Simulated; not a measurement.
# BaS2Ag2, PBE: a self-consistent calculation at fixed positions

Program: an electronic-structure code (development build), plane waves with its own PAW datasets. The cell is a crystal's, with a point defect. It was generated, and needn't be a real material.

## Input

Lengths are in Å, energies in eV and positions fractional. Keys for the starting density, mixing and convergence are left out.

```yaml
crystal:
  lattice:
    - [4.336362, 0.032068, -0.022759]
    - [-2.140409, 3.817131, 0.051761]
    - [-0.03733, 0.076481, 7.184182]
  atoms:
    - { symbol: Ba, position: [0.995125, 0.011116, 0.982233] }
    - { symbol: S, position: [0.33306, 0.625345, 0.631695] }
    - { symbol: Ag, position: [0.685495, 0.32426, 0.376389] }
    - { symbol: S, position: [0.331044, 0.643969, 0.228131] }
    - { symbol: Ag, position: [0.70024, 0.341663, 0.718848] }
kpoints:
  mp_grid: { grid: [5, 5, 3], shift: [0.0, 0.5, 0.0] }
magnetization:
  spin_polarized: false
scf:
  occupations: { method: fermi_dirac, width: 0.0454 }
  lower_state_search: "off"
hamiltonian:
  pseudopotentials: { kind: paw }
  xc: pbe
basis:
  ecutwfc: 420
```

## Result

- Free energy: -22936.9504 eV per cell, -4587.3901 eV per atom (its zero depends on the PAW datasets)
- Energy extrapolated to zero smearing: -22936.9504 eV per cell
- Valence electrons: 60
- k-points at the start of the run: 38
- Spin: not polarised

Electrons near each atom are the smooth valence density's integral over a sphere (radii in Å: Ba 1.40, S 1.32, Ag 1.40). The spheres may overlap, only waves up to 11 Å⁻¹ are summed, and the values aren't ionic charges.

| Atom | Electrons |
|---|---|
| Ba 1 | 7.41 |
| S 2 | 5.24 |
| Ag 3 | 17.99 |
| S 4 | 5.29 |
| Ag 5 | 18.21 |

Long-wave Fourier components of the smooth valence density, as the integral over the cell of the density times exp(-iG·r), in electrons:

| h k l | d, Å | Re | Im |
|---|---|---|---|
| 0 0 1 | 7.183 | -10.8 | 4.40 |
| 0 1 0 | 3.832 | -14.5 | -20.0 |
| 1 0 0 | 3.798 | -8.92 | 20.9 |
| 1 -1 0 | 3.750 | -15.9 | -14.9 |
| 0 0 2 | 3.591 | -12.0 | 5.41 |
| 0 1 1 | 3.411 | 14.8 | 7.39 |
| 1 0 1 | 3.359 | 4.90 | -9.44 |
| 1 0 -1 | 3.356 | 14.2 | -10.4 |
| 0 1 -1 | 3.352 | 7.53 | 11.7 |
| 1 -1 -1 | 3.351 | 8.71 | 9.55 |
| 1 -1 1 | 3.298 | 15.7 | 7.07 |
| 0 1 2 | 2.649 | 18.1 | 6.46 |
| 1 -1 -2 | 2.620 | 2.06 | 9.59 |
| 1 0 2 | 2.611 | -1.88 | -9.22 |

This state isn't known to be the ground state.
